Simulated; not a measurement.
# HgLu, PBE: a self-consistent calculation at fixed positions

Program: an electronic-structure code (development build), plane waves with its own PAW datasets. The cell is strained, with displaced atoms. It was generated, and needn't be a real material.

## Input

Lengths are in Å, energies in eV and positions fractional. Keys for the starting density, mixing and convergence are left out.

```yaml
crystal:
  lattice:
    - [3.606988, 0.069004, -0.016835]
    - [0.069004, 3.638351, 0.012618]
    - [-0.016835, 0.012618, 3.634873]
  atoms:
    - { symbol: Hg, position: [0.065933, 0.981712, 0.999315] }
    - { symbol: Lu, position: [0.54545, 0.511688, 0.470299] }
kpoints:
  mp_grid: { grid: [5, 5, 5], shift: [0.5, 0.5, 0.5] }
magnetization:
  spin_polarized: false
scf:
  occupations: { method: fermi_dirac }
  lower_state_search: "off"
hamiltonian:
  pseudopotentials: { kind: paw }
  xc: pbe
basis:
  ecutwfc: 420
```

## Result

- Free energy: -28546.7506 eV per cell, -14273.3753 eV per atom (its zero depends on the PAW datasets)
- Energy extrapolated to zero smearing: -28546.7302 eV per cell
- Valence electrons: 45
- k-points at the start of the run: 63
- Spin: not polarised

Electrons near each atom are the smooth valence density's integral over a sphere (radii in Å: Hg 1.40, Lu 1.40). The spheres may overlap, only waves up to 11 Å⁻¹ are summed, and the values aren't ionic charges.

| Atom | Electrons |
|---|---|
| Hg 1 | 18.74 |
| Lu 2 | 22.79 |

Long-wave Fourier components of the smooth valence density, as its integral over the cell times exp(-iG·r), in electrons:

| h k l | d, Å | Re | Im |
|---|---|---|---|
| 0 1 0 | 3.636 | -4.57 | 3.05 |
| 0 0 1 | 3.635 | -4.19 | -3.46 |
| 1 0 0 | 3.605 | -4.97 | -0.47 |
| 1 1 0 | 2.610 | 25.1 | -8.72 |
| 0 1 1 | 2.580 | 26.2 | 3.04 |
| 1 0 -1 | 2.572 | 23.6 | -11.4 |
| 0 1 -1 | 2.562 | 25.6 | -2.79 |
| 1 0 1 | 2.547 | 25.1 | -5.77 |
| 1 -1 0 | 2.513 | 23.9 | -8.50 |
| 1 1 -1 | 2.122 | -3.44 | 4.44 |
| 1 1 1 | 2.119 | -5.17 | -0.14 |
| 1 -1 -1 | 2.078 | -5.10 | 0.96 |
| 1 -1 1 | 2.056 | -6.07 | -3.67 |
| 0 2 0 | 1.818 | 17.5 | -0.15 |

This state isn't known to be the ground state.
